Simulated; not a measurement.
# CsHgN3O6, r2SCAN: a self-consistent calculation at fixed positions

Program: an electronic-structure code (development build), plane waves with its own PAW datasets. The cell is a slab in vacuum. It was generated, and needn't be a real material.

## Input

Lengths are in Å, energies in eV and positions fractional. Keys for the starting density, mixing and convergence are left out.

```yaml
crystal:
  lattice:
    - [5.583278, 0.0, 0.0]
    - [-0.02671, -5.660721, 0.0]
    - [0.0, 0.0, 15.218167]
  atoms:
    - { symbol: Cs, position: [0.005759, 0.006327, 0.230302] }
    - { symbol: Hg, position: [0.502459, 0.498478, 0.046302] }
    - { symbol: "N", position: [0.999734, 0.500639, 0.047289] }
    - { symbol: "N", position: [0.502418, 0.496162, 0.234283] }
    - { symbol: "N", position: [0.500769, 0.997622, 0.047466] }
    - { symbol: O, position: [0.009147, 0.501762, 0.321594] }
    - { symbol: O, position: [0.002484, 0.499861, 0.143704] }
    - { symbol: O, position: [0.504508, 0.240297, 0.233479] }
    - { symbol: O, position: [0.502317, 0.753245, 0.231852] }
    - { symbol: O, position: [0.240584, 0.000979, 0.047451] }
    - { symbol: O, position: [0.758188, 0.998309, 0.049258] }
kpoints:
  mp_grid: { grid: [3, 3, 1], shift: [0.0, 0.0, 0.0] }
magnetization:
  spin_polarized: false
scf:
  occupations: { method: gaussian, width: 0.0195 }
  lower_state_search: "off"
hamiltonian:
  pseudopotentials: { kind: paw }
  xc: r2scan
basis:
  ecutwfc: 500
```

## Result

- Free energy: -24050.4097 eV per cell, -2186.4009 eV per atom (its zero depends on the PAW datasets)
- Energy extrapolated to zero smearing: -24050.4060 eV per cell
- Valence electrons: 80
- k-points at the start of the run: 5
- Spin: not polarised

Electrons near each atom are the smooth valence density's integral over a sphere (radii in Å: Cs 1.40, Hg 1.40, N 1.02, O 0.95). The spheres may overlap, only waves up to 11 Å⁻¹ are summed, and the values aren't ionic charges.

| Atom | Electrons |
|---|---|
| Cs 1 | 6.68 |
| Hg 2 | 18.41 |
| N 3 | 4.46 |
| N 4 | 4.76 |
| N 5 | 4.85 |
| O 6 | 5.22 |
| O 7 | 5.48 |
| O 8 | 5.46 |
| O 9 | 5.45 |
| O 10 | 5.45 |
| O 11 | 5.47 |

Long-wave Fourier components of the smooth valence density, as the integral over the cell of the density times exp(-iG·r), in electrons:

| h k l | d, Å | Re | Im |
|---|---|---|---|
| 0 0 1 | 15.218 | 43.2 | -47.2 |
| 0 0 2 | 7.609 | 4.71 | -27.9 |
| 0 1 0 | 5.661 | -15.1 | -0.34 |
| 1 0 0 | 5.583 | -14.1 | -0.06 |
| 0 1 1 | 5.306 | -6.79 | 8.62 |
| 0 1 -1 | 5.306 | -6.20 | -8.76 |
| 1 0 1 | 5.242 | -15.5 | 4.56 |
| 1 0 -1 | 5.242 | -15.2 | -3.87 |
| 0 0 3 | 5.073 | 16.3 | -9.25 |
| 0 1 2 | 4.542 | -2.20 | 3.32 |
| 0 1 -2 | 4.542 | -2.11 | -2.86 |
| 1 0 2 | 4.501 | -8.09 | 9.52 |
| 1 0 -2 | 4.501 | -8.93 | -8.96 |
| 1 -1 0 | 3.985 | 5.95 | -0.10 |

This state isn't known to be the ground state.
